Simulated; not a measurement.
# BrICa2, PBE0: a self-consistent calculation at fixed positions

Program: an electronic-structure code (development build), plane waves with its own PAW datasets. The cell is a known structure type with other elements put in, then strained and with its atoms displaced. It was generated, and needn't be a real material.

## Input

Lengths are in Å, energies in eV and positions fractional. Keys for the starting density, mixing and convergence are left out.

```yaml
crystal:
  lattice:
    - [2.339214, 3.86063, 0.115468]
    - [-2.367524, 3.876974, 0.108849]
    - [-2.346902, 1.516613, 7.59829]
  atoms:
    - { symbol: Br, position: [0.506512, 0.03117, 0.487325] }
    - { symbol: I, position: [0.969396, 0.026036, 0.015574] }
    - { symbol: Ca, position: [0.265427, 0.560116, 0.685011] }
    - { symbol: Ca, position: [0.765257, 0.47239, 0.280929] }
kpoints:
  mp_grid: { grid: [3, 3, 1], shift: [0, 0, 0] }
magnetization:
  spin_polarized: false
scf:
  occupations: { method: fermi_dirac }
hamiltonian:
  pseudopotentials: { kind: paw }
  xc: pbe0
basis:
  ecutwfc: 420
```

## Result

The hybrid ran on the mesh above. Its free energy and density were then corrected to a 5×5×3 mesh, by adding the change that a PBE run showed between the two meshes.

- Free energy: -13941.2955 eV per cell, -3485.3239 eV per atom (its zero depends on the PAW datasets)
- Valence electrons: 44
- k-points at the start of the run: 5
- Spin: not polarised

Electrons near each atom are the smooth valence density's integral over a sphere (radii in Å: Br 1.40, I 1.40, Ca 1.40). The spheres may overlap, only waves up to 11 Å⁻¹ are summed, and the values aren't ionic charges.

| Atom | Electrons |
|---|---|
| Br 1 | 6.14 |
| I 2 | 15.11 |
| Ca 3 | 8.33 |
| Ca 4 | 8.37 |

Long-wave Fourier components of the smooth valence density, as its integral over the cell times exp(-iG·r), in electrons:

| h k l | d, Å | Re | Im |
|---|---|---|---|
| 0 0 1 | 7.555 | 4.08 | -2.55 |
| 0 1 1 | 3.989 | 8.26 | -2.67 |
| 1 0 0 | 3.968 | 7.98 | 2.61 |
| 0 0 2 | 3.777 | 5.25 | -4.05 |
| 1 1 0 | 3.773 | 11.7 | 0.51 |
| 0 1 0 | 3.767 | 3.27 | -1.49 |
| 1 0 -1 | 3.739 | 3.20 | 5.46 |
| 1 1 1 | 3.724 | 2.83 | -0.23 |
| 0 1 2 | 3.329 | 24.9 | -2.69 |
| 1 0 1 | 3.323 | 25.7 | 1.28 |
| 1 1 -1 | 3.110 | 22.1 | -2.48 |
| 1 1 2 | 3.028 | 10.7 | -1.42 |
| 0 1 -1 | 2.973 | 13.2 | -1.15 |
| 1 0 -2 | 2.954 | 12.4 | 2.44 |

This state isn't known to be the ground state.
